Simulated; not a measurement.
# Ge2H2I2, r2SCAN: a self-consistent calculation at fixed positions

Program: an electronic-structure code (development build), plane waves with its own PAW datasets. The cell is a known structure type with other elements put in, then strained and with its atoms displaced. It was generated, and needn't be a real material.

## Input

Lengths are in Å, energies in eV and positions fractional. Keys for the starting density, mixing and convergence are left out.

```yaml
crystal:
  lattice:
    - [4.262832, -0.015225, -0.034907]
    - [-0.015225, 4.209742, 0.015905]
    - [-0.067481, 0.030747, 8.198654]
  atoms:
    - { symbol: Ge, position: [0.949672, 0.491368, 0.206639] }
    - { symbol: Ge, position: [0.559378, 0.032156, 0.769163] }
    - { symbol: H, position: [0.026757, 0.002142, 0.023324] }
    - { symbol: H, position: [0.463645, 0.464178, 0.995487] }
    - { symbol: I, position: [0.009479, 0.47299, 0.681171] }
    - { symbol: I, position: [0.465218, 0.017402, 0.293044] }
kpoints:
  mp_grid: { grid: [4, 4, 3], shift: [0.0, 0.5, 0.5] }
magnetization:
  spin_polarized: false
scf:
  occupations: { method: fermi_dirac }
  lower_state_search: "off"
hamiltonian:
  pseudopotentials: { kind: paw }
  xc: r2scan
basis:
  ecutwfc: 500
```

## Result

- Free energy: -23689.5546 eV per cell, -3948.2591 eV per atom (its zero depends on the PAW datasets)
- Energy extrapolated to zero smearing: -23689.5491 eV per cell
- Valence electrons: 64
- k-points at the start of the run: 24
- Spin: not polarised

Electrons near each atom are the smooth valence density's integral over a sphere (radii in Å: Ge 1.40, H 0.66, I 1.40). The spheres may overlap, only waves up to 11 Å⁻¹ are summed, and the values aren't ionic charges.

| Atom | Electrons |
|---|---|
| Ge 1 | 12.28 |
| Ge 2 | 12.32 |
| H 3 | 0.52 |
| H 4 | 0.52 |
| I 5 | 15.07 |
| I 6 | 15.07 |

Long-wave Fourier components of the smooth valence density, as its integral over the cell times exp(-iG·r), in electrons:

| h k l | d, Å | Re | Im |
|---|---|---|---|
| 0 0 1 | 8.198 | -3.67 | -0.62 |
| 1 0 0 | 4.262 | 0.48 | 3.69 |
| 0 1 0 | 4.210 | -0.05 | -6.60 |
| 0 0 2 | 4.099 | -37.1 | -6.29 |
| 1 0 -1 | 3.807 | 2.19 | -0.39 |
| 1 0 1 | 3.757 | -2.86 | 4.41 |
| 0 1 1 | 3.756 | 2.30 | -1.14 |
| 0 1 -1 | 3.733 | -1.99 | 2.31 |
| 1 -1 0 | 3.006 | -36.6 | -1.92 |
| 1 1 0 | 2.985 | -35.5 | -0.30 |
| 1 0 -2 | 2.979 | 1.38 | 15.8 |
| 0 1 2 | 2.948 | -3.56 | 23.4 |
| 1 0 2 | 2.930 | 4.07 | -23.3 |
| 0 1 -2 | 2.926 | -2.50 | -15.1 |

This state isn't known to be the ground state.
